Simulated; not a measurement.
# Np2Ir4, PBE: a self-consistent calculation at fixed positions

Program: an electronic-structure code (development build), plane waves with its own PAW datasets. The cell matches entry 1523574 of the Crystallography Open Database, at 1.025 times its volume per atom.

## Input

Lengths are in Å, energies in eV and positions fractional. Keys for the starting density, mixing and convergence are left out.

```yaml
crystal:
  lattice:
    - [0.0, 3.772657, 3.772657]
    - [3.772657, 0.0, 3.772657]
    - [3.772657, 3.772657, 0.0]
  atoms:
    - { symbol: Np, position: [0.0, 0.0, 0.0] }
    - { symbol: Np, position: [0.25, 0.25, 0.25] }
    - { symbol: Ir, position: [0.625, 0.625, 0.625] }
    - { symbol: Ir, position: [0.125, 0.625, 0.625] }
    - { symbol: Ir, position: [0.625, 0.625, 0.125] }
    - { symbol: Ir, position: [0.625, 0.125, 0.625] }
kpoints:
  mp_grid: { grid: [4, 4, 4], shift: [0.0, 0.0, 0.0] }
magnetization:
  spin_polarized: false
scf:
  occupations: { method: fermi_dirac }
  lower_state_search: "off"
hamiltonian:
  pseudopotentials: { kind: paw }
  xc: pbe
basis:
  ecutwfc: 420
```

## Result

- Free energy: -76872.3966 eV per cell, -12812.0661 eV per atom (its zero depends on the PAW datasets)
- Energy extrapolated to zero smearing: -76872.0996 eV per cell
- Valence electrons: 98
- k-points at the start of the run: 8
- Spin: not polarised

Electrons near each atom are the smooth valence density's integral over a sphere (radii in Å: Np 1.40, Ir 1.40). The spheres may overlap, only waves up to 11 Å⁻¹ are summed, and the values aren't ionic charges.

| Atom | Electrons |
|---|---|
| Np 1 | 12.13 |
| Np 2 | 12.13 |
| Ir 3 | 16.17 |
| Ir 4 | 16.17 |
| Ir 5 | 16.17 |
| Ir 6 | 16.17 |

Long-wave Fourier components of the smooth valence density, as the integral over the cell of the density times exp(-iG·r), in electrons:

| h k l | d, Å | Re | Im |
|---|---|---|---|
| 0 0 1 | 4.356 | -8.63 | 8.63 |
| 0 1 0 | 4.356 | -8.63 | 8.63 |
| 1 0 0 | 4.356 | -8.63 | 8.63 |
| 1 1 1 | 4.356 | -8.63 | -8.63 |
| 1 1 2 | 2.668 | 10.5 | 0.00 |
| 1 2 1 | 2.668 | 10.5 | 0.00 |
| 1 -1 0 | 2.668 | 10.5 | 0.00 |
| 2 1 1 | 2.668 | 10.5 | 0.00 |
| 0 1 -1 | 2.668 | 10.5 | 0.00 |
| 1 0 -1 | 2.668 | 10.5 | 0.00 |
| 1 2 0 | 2.275 | 13.9 | 13.9 |
| 1 2 2 | 2.275 | 13.9 | -13.9 |
| 1 -1 1 | 2.275 | 13.9 | -13.9 |
| 1 -1 -1 | 2.275 | 13.9 | 13.9 |

This state isn't known to be the ground state.
